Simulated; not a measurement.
# Ag2BiGd, a composed functional: a self-consistent calculation at fixed positions

Program: an electronic-structure code (development build), plane waves with its own PAW datasets. The cell is a known structure type with other elements put in, then strained and with its atoms displaced. It was generated, and needn't be a real material.

## Input

Lengths are in Å, energies in eV and positions fractional. Keys for the starting density, mixing and convergence are left out.

```yaml
crystal:
  lattice:
    - [0.053691, 3.680617, 3.800367]
    - [3.867184, 0.058294, 3.795764]
    - [3.821177, 3.630007, 0.104301]
  atoms:
    - { symbol: Ag, position: [0.220324, 0.241977, 0.256615] }
    - { symbol: Ag, position: [0.725637, 0.755938, 0.708834] }
    - { symbol: Bi, position: [0.077238, 0.976931, 0.011817] }
    - { symbol: Gd, position: [0.513358, 0.422833, 0.521851] }
kpoints:
  mp_grid: { grid: [4, 4, 4], shift: [0.0, 0.0, 0.0] }
magnetization:
  spin_polarized: false
scf:
  occupations: { method: fermi_dirac }
  lower_state_search: "off"
hamiltonian:
  pseudopotentials: { kind: paw }
  xc: { exchange: { pbe: 0.14, slater: 0.86 }, correlation: pbe }
basis:
  ecutwfc: 420
```

## Result

- Free energy: -35992.7098 eV per cell, -8998.1774 eV per atom (its zero depends on the PAW datasets)
- Energy extrapolated to zero smearing: -35992.2425 eV per cell
- Valence electrons: 71
- k-points at the start of the run: 36
- Spin: not polarised

Electrons near each atom are the smooth valence density's integral over a sphere (radii in Å: Ag 1.40, Bi 1.40, Gd 1.40). The spheres may overlap, only waves up to 11 Å⁻¹ are summed, and the values aren't ionic charges.

| Atom | Electrons |
|---|---|
| Ag 1 | 17.99 |
| Ag 2 | 18.02 |
| Bi 3 | 12.81 |
| Gd 4 | 15.78 |

Long-wave Fourier components of the smooth valence density, as its integral over the cell times exp(-iG·r), in electrons:

| h k l | d, Å | Re | Im |
|---|---|---|---|
| 1 1 1 | 4.387 | -0.48 | -7.09 |
| 1 0 0 | 4.307 | -3.35 | -3.77 |
| 0 1 0 | 4.293 | 0.12 | -4.68 |
| 0 0 1 | 4.226 | -7.10 | 0.53 |
| 0 1 1 | 3.816 | -7.30 | 1.65 |
| 1 1 0 | 3.744 | -7.96 | -3.41 |
| 1 0 1 | 3.625 | -7.29 | -15.4 |
| 1 2 1 | 2.708 | 35.9 | 11.3 |
| 2 1 1 | 2.643 | 33.7 | 6.40 |
| 1 0 -1 | 2.638 | 37.8 | -0.80 |
| 1 1 2 | 2.630 | 35.4 | 6.47 |
| 1 -1 0 | 2.626 | 35.5 | -5.24 |
| 0 1 -1 | 2.567 | 35.2 | 4.49 |
| 1 2 2 | 2.310 | -4.92 | -8.03 |

This state isn't known to be the ground state.
